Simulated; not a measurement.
# O2Er2S, PBEsol: a self-consistent calculation at fixed positions

Program: an electronic-structure code (development build), plane waves with its own PAW datasets. The cell is a known structure type with other elements put in, then strained and with its atoms displaced. It was generated, and needn't be a real material.

## Input

Lengths are in Å, energies in eV and positions fractional. Keys for the starting density, mixing and convergence are left out.

```yaml
crystal:
  lattice:
    - [3.697476, 0.034147, 0.04975]
    - [-1.819166, 3.142259, -0.005741]
    - [0.088467, 0.039289, 6.53544]
  atoms:
    - { symbol: O, position: [0.322057, 0.65044, 0.62314] }
    - { symbol: O, position: [0.661747, 0.337727, 0.384669] }
    - { symbol: Er, position: [0.367181, 0.689487, 0.284282] }
    - { symbol: Er, position: [0.645086, 0.298867, 0.695929] }
    - { symbol: S, position: [0.992284, 0.006665, 0.000782] }
kpoints:
  mp_grid: { grid: [6, 6, 3], shift: [0.5, 0.0, 0.0] }
magnetization:
  spin_polarized: false
scf:
  occupations: { method: fermi_dirac }
  lower_state_search: "off"
hamiltonian:
  pseudopotentials: { kind: paw }
  xc: pbesol
basis:
  ecutwfc: 420
```

## Result

- Free energy: -25960.2467 eV per cell, -5192.0493 eV per atom (its zero depends on the PAW datasets)
- Energy extrapolated to zero smearing: -25959.7518 eV per cell
- Valence electrons: 62
- k-points at the start of the run: 54
- Spin: not polarised

Electrons near each atom are the smooth valence density's integral over a sphere (radii in Å: O 0.95, Er 1.40, S 1.32). The spheres may overlap, only waves up to 11 Å⁻¹ are summed, and the values aren't ionic charges.

| Atom | Electrons |
|---|---|
| O 1 | 5.75 |
| O 2 | 5.77 |
| Er 3 | 20.25 |
| Er 4 | 20.40 |
| S 5 | 5.35 |

Long-wave Fourier components of the smooth valence density, as its integral over the cell times exp(-iG·r), in electrons:

| h k l | d, Å | Re | Im |
|---|---|---|---|
| 0 0 1 | 6.533 | -14.0 | -0.48 |
| 0 0 2 | 3.267 | -22.0 | -3.31 |
| 1 0 0 | 3.216 | -21.1 | 0.66 |
| 1 -1 0 | 3.165 | -16.6 | 1.35 |
| 0 1 0 | 3.159 | -12.4 | -0.68 |
| 1 0 1 | 2.919 | -4.98 | -0.04 |
| 1 -1 1 | 2.868 | 27.4 | -0.13 |
| 0 1 1 | 2.857 | 28.9 | 2.62 |
| 1 0 -1 | 2.852 | 25.8 | -2.59 |
| 0 1 -1 | 2.831 | -11.8 | 1.02 |
| 1 -1 -1 | 2.829 | -8.53 | 3.20 |
| 1 0 2 | 2.326 | 17.4 | 1.97 |
| 1 -1 2 | 2.293 | 6.87 | -0.16 |
| 0 1 2 | 2.284 | 2.15 | -0.94 |

This state isn't known to be the ground state.
